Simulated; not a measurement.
# CsCl, PBEsol: a self-consistent calculation at fixed positions

Program: an electronic-structure code (development build), plane waves with its own PAW datasets. The cell matches entry 9009743 of the Crystallography Open Database, at 1.024 times its volume per atom.

## Input

Lengths are in Å, energies in eV and positions fractional. Keys for the starting density, mixing and convergence are left out.

```yaml
crystal:
  lattice:
    - [4.148317, 0.0, 0.0]
    - [0.0, 4.148317, 0.0]
    - [0.0, 0.0, 4.148317]
  atoms:
    - { symbol: Cs, position: [0.0, 0.0, 0.0] }
    - { symbol: Cl, position: [0.5, 0.5, 0.5] }
kpoints:
  mp_grid: { grid: [4, 4, 4], shift: [0.0, 0.0, 0.0] }
magnetization:
  spin_polarized: false
scf:
  occupations: { method: fermi_dirac }
  lower_state_search: "off"
hamiltonian:
  pseudopotentials: { kind: paw }
  xc: pbesol
basis:
  ecutwfc: 420
```

## Result

- Free energy: -6650.5091 eV per cell, -3325.2545 eV per atom (its zero depends on the PAW datasets)
- Energy extrapolated to zero smearing: -6650.5091 eV per cell
- Valence electrons: 16
- k-points at the start of the run: 10
- Spin: not polarised

Electrons near each atom are the smooth valence density's integral over a sphere (radii in Å: Cs 1.40, Cl 1.28). The spheres may overlap, only waves up to 11 Å⁻¹ are summed, and the values aren't ionic charges.

| Atom | Electrons |
|---|---|
| Cs 1 | 6.68 |
| Cl 2 | 6.18 |

Long-wave Fourier components of the smooth valence density, as its integral over the cell times exp(-iG·r), in electrons:

| h k l | d, Å | Re | Im |
|---|---|---|---|
| 0 0 1 | 4.148 | -0.18 | 0.00 |
| 0 1 0 | 4.148 | -0.18 | 0.00 |
| 1 0 0 | 4.148 | -0.18 | 0.00 |
| 0 1 1 | 2.933 | 6.27 | 0.00 |
| 0 1 -1 | 2.933 | 6.27 | 0.00 |
| 1 0 1 | 2.933 | 6.27 | 0.00 |
| 1 0 -1 | 2.933 | 6.27 | 0.00 |
| 1 1 0 | 2.933 | 6.27 | 0.00 |
| 1 -1 0 | 2.933 | 6.27 | 0.00 |
| 1 1 1 | 2.395 | -0.64 | 0.00 |
| 1 1 -1 | 2.395 | -0.64 | 0.00 |
| 1 -1 1 | 2.395 | -0.64 | 0.00 |
| 1 -1 -1 | 2.395 | -0.64 | 0.00 |
| 0 0 2 | 2.074 | 2.31 | 0.00 |

This state isn't known to be the ground state.
